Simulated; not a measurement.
# O6Sr2Co2, PBE: a self-consistent calculation at fixed positions

Program: an electronic-structure code (development build), plane waves with its own PAW datasets. The cell is a known structure type with other elements put in, then strained and with its atoms displaced. It was generated, and needn't be a real material.

## Input

Lengths are in Å, energies in eV and positions fractional. Keys for the starting density, mixing and convergence are left out.

```yaml
crystal:
  lattice:
    - [2.775747, 4.669251, 0.069058]
    - [-2.763297, 4.662063, 0.063941]
    - [0.004413, 0.06621, 4.639216]
  atoms:
    - { symbol: O, position: [0.84013, 0.841058, 0.266588] }
    - { symbol: O, position: [0.1724, 0.658406, 0.750826] }
    - { symbol: O, position: [0.318928, 0.835921, 0.252505] }
    - { symbol: O, position: [0.167944, 0.166118, 0.750016] }
    - { symbol: O, position: [0.834016, 0.33281, 0.242224] }
    - { symbol: O, position: [0.665025, 0.162415, 0.752217] }
    - { symbol: Sr, position: [0.329644, 0.339354, 0.263784] }
    - { symbol: Sr, position: [0.671408, 0.685207, 0.739073] }
    - { symbol: Co, position: [0.012638, 0.980971, 0.984533] }
    - { symbol: Co, position: [0.992248, 0.013633, 0.488146] }
kpoints:
  mp_grid: { grid: [4, 4, 4], shift: [0.0, 0.0, 0.0] }
magnetization:
  spin_polarized: false
scf:
  occupations: { method: fermi_dirac }
  lower_state_search: "off"
hamiltonian:
  pseudopotentials: { kind: paw }
  xc: pbe
basis:
  ecutwfc: 420
```

## Result

- Free energy: -20747.7040 eV per cell, -2074.7704 eV per atom (its zero depends on the PAW datasets)
- Energy extrapolated to zero smearing: -20747.5737 eV per cell
- Valence electrons: 90
- k-points at the start of the run: 36
- Spin: not polarised

Electrons near each atom are the smooth valence density's integral over a sphere (radii in Å: O 0.95, Sr 1.40, Co 1.39). The spheres may overlap, only waves up to 11 Å⁻¹ are summed, and the values aren't ionic charges.

| Atom | Electrons |
|---|---|
| O 1 | 5.63 |
| O 2 | 5.59 |
| O 3 | 5.61 |
| O 4 | 5.60 |
| O 5 | 5.58 |
| O 6 | 5.58 |
| Sr 7 | 8.00 |
| Sr 8 | 8.00 |
| Co 9 | 17.80 |
| Co 10 | 17.93 |

Long-wave Fourier components of the smooth valence density, as the integral over the cell of the density times exp(-iG·r), in electrons:

| h k l | d, Å | Re | Im |
|---|---|---|---|
| 1 0 0 | 4.768 | 28.5 | -0.93 |
| 0 1 0 | 4.757 | 28.4 | 0.72 |
| 1 1 0 | 4.664 | 27.5 | 1.26 |
| 0 0 1 | 4.638 | -1.37 | 0.39 |
| 1 0 1 | 3.352 | -0.82 | -2.17 |
| 0 1 1 | 3.343 | -1.43 | 2.65 |
| 1 1 1 | 3.337 | 1.27 | -0.94 |
| 0 1 -1 | 3.300 | 1.18 | 1.32 |
| 1 0 -1 | 3.298 | 1.13 | -1.24 |
| 1 1 -1 | 3.243 | 0.33 | 1.68 |
| 1 -1 0 | 2.769 | 23.3 | -0.14 |
| 2 1 0 | 2.715 | 23.3 | -1.38 |
| 1 2 0 | 2.708 | 22.9 | -0.04 |
| 2 0 0 | 2.384 | 6.41 | -0.73 |

This state isn't known to be the ground state. Spin polarisation was switched off, and a magnetic state may lie much lower.
